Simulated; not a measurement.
# SrSnHGa, r2SCAN: a self-consistent calculation at fixed positions

Program: an electronic-structure code (development build), plane waves with its own PAW datasets. The cell is strained, with displaced atoms. It was generated, and needn't be a real material.

## Input

Lengths are in Å, energies in eV and positions fractional. Keys for the starting density, mixing and convergence are left out.

```yaml
crystal:
  lattice:
    - [4.402853, -0.035628, 0.035506]
    - [-2.232282, 4.016297, 0.054624]
    - [0.041116, 0.096779, 4.931776]
  atoms:
    - { symbol: Sr, position: [0.010902, 0.993928, 0.032073] }
    - { symbol: Sn, position: [0.330888, 0.721545, 0.440779] }
    - { symbol: H, position: [0.633301, 0.346679, 0.942966] }
    - { symbol: Ga, position: [0.662841, 0.322991, 0.595739] }
kpoints:
  mp_grid: { grid: [5, 5, 4], shift: [0.0, 0.0, 0.0] }
magnetization:
  spin_polarized: false
scf:
  occupations: { method: fermi_dirac, width: 0.1059 }
  lower_state_search: "off"
hamiltonian:
  pseudopotentials: { kind: paw }
  xc: r2scan
basis:
  ecutwfc: 500
```

## Result

- Free energy: -13401.7095 eV per cell, -3350.4274 eV per atom (its zero depends on the PAW datasets)
- Energy extrapolated to zero smearing: -13401.7031 eV per cell
- Valence electrons: 38
- k-points at the start of the run: 51
- Spin: not polarised

Electrons near each atom are the smooth valence density's integral over a sphere (radii in Å: Sr 1.40, Sn 1.40, H 0.66, Ga 1.40). The spheres may overlap, only waves up to 11 Å⁻¹ are summed, and the values aren't ionic charges.

| Atom | Electrons |
|---|---|
| Sr 1 | 8.03 |
| Sn 2 | 12.43 |
| H 3 | 0.67 |
| Ga 4 | 12.14 |

Long-wave Fourier components of the smooth valence density, as its integral over the cell times exp(-iG·r), in electrons:

| h k l | d, Å | Re | Im |
|---|---|---|---|
| 0 0 1 | 4.929 | -11.8 | 1.09 |
| 0 1 0 | 3.996 | -0.83 | 0.24 |
| 1 -1 0 | 3.883 | -7.49 | -3.81 |
| 1 0 0 | 3.829 | -4.88 | 0.28 |
| 0 1 1 | 3.163 | 17.4 | -4.22 |
| 1 0 1 | 3.073 | 4.49 | -1.84 |
| 1 -1 -1 | 3.055 | 7.97 | 1.74 |
| 0 1 -1 | 3.048 | 0.99 | 1.66 |
| 1 -1 1 | 3.045 | 20.8 | -1.04 |
| 1 0 -1 | 2.977 | 18.8 | 2.67 |
| 0 0 2 | 2.464 | 11.5 | -3.99 |
| 1 -2 0 | 2.296 | 15.9 | 2.96 |
| 1 1 0 | 2.263 | 16.8 | -1.31 |
| 2 -1 0 | 2.201 | 16.2 | 1.79 |

This state isn't known to be the ground state.
